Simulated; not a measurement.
# B4Gd2, PBE +U: a self-consistent calculation at fixed positions

Program: an electronic-structure code (development build), plane waves with its own PAW datasets. The cell matches entry 1510702 of the Crystallography Open Database, at 0.963 times its volume per atom.

## Input

Lengths are in Å, energies in eV and positions fractional. Keys for the starting density, mixing and convergence are left out.

```yaml
crystal:
  lattice:
    - [1.63666562, 2.83478385, 0.0]
    - [-1.63666562, 2.83478385, 3.88652542]
    - [3.27333124, 0.0, 3.88652542]
  atoms:
    - { symbol: B, position: [0.25, 0.4167, 0.0833] }
    - { symbol: B, position: [0.75, 0.9167, 0.5833] }
    - { symbol: B, position: [0.24995, 0.08335, 0.41665] }
    - { symbol: B, position: [0.74995, 0.58335, 0.91665] }
    - { symbol: Gd, position: [0.0, 0.0, 0.0], spin: 7.0 }
    - { symbol: Gd, position: [0.5, 0.5, 0.5], spin: 7.0 }
kpoints:
  mp_grid: { grid: [6, 4, 4], shift: [0.5, 0.0, 0.0] }
magnetization:
  spin_polarized: true
scf:
  occupations: { method: fermi_dirac }
hamiltonian:
  pseudopotentials: { kind: paw }
  xc: pbe
  hubbard:
    projectors: all-electron-ortho-atomic
    sites: [{ species: Gd, l: f, u_eff: 4.68 }]
basis:
  ecutwfc: 420
```

## Result

- Free energy: -19290.5983 eV per cell, -3215.0997 eV per atom (its zero depends on the PAW datasets)
- Energy extrapolated to zero smearing: -19290.5552 eV per cell
- Valence electrons: 48
- k-points at the start of the run: 48
- Spin: collinear
- Total spin moment of the cell: about 14.7 μB

Electrons near each atom are the smooth valence density's integral over a sphere (radii in Å: B 1.15, Gd 1.40). The spheres may overlap, only waves up to 11 Å⁻¹ are summed, and the values aren't ionic charges. The spin moments are the program's own, from other spheres that don't overlap.

| Atom | Electrons | Spin moment, μB |
|---|---|---|
| B 1 | 3.00 | -0.01 |
| B 2 | 3.00 | -0.01 |
| B 3 | 3.00 | -0.01 |
| B 4 | 3.00 | -0.01 |
| Gd 5 | 16.00 | 7.05 |
| Gd 6 | 16.00 | 7.05 |

Long-wave Fourier components of the smooth valence density, as its integral over the cell times exp(-iG·r), in electrons:

| h k l | d, Å | Re | Im |
|---|---|---|---|
| 0 1 1 | 3.886 | 17.5 | 0.00 |
| 0 1 -1 | 2.835 | 17.2 | 0.00 |
| 1 0 1 | 2.835 | 17.2 | 0.00 |
| 1 1 0 | 2.835 | 17.2 | 0.00 |
| 0 0 2 | 2.290 | 17.3 | 0.00 |
| 0 2 0 | 2.290 | 17.3 | 0.00 |
| 1 1 2 | 2.290 | 17.3 | 0.00 |
| 1 -1 0 | 2.290 | 17.3 | 0.00 |
| 1 0 -1 | 2.290 | 17.3 | 0.00 |
| 1 2 1 | 2.290 | 17.3 | 0.00 |
| 0 2 2 | 1.943 | 13.9 | 0.00 |
| 1 -1 2 | 1.637 | 9.22 | 0.00 |
| 2 1 1 | 1.637 | 9.22 | 0.00 |
| 1 2 -1 | 1.637 | 9.22 | 0.00 |

This state isn't known to be the ground state.
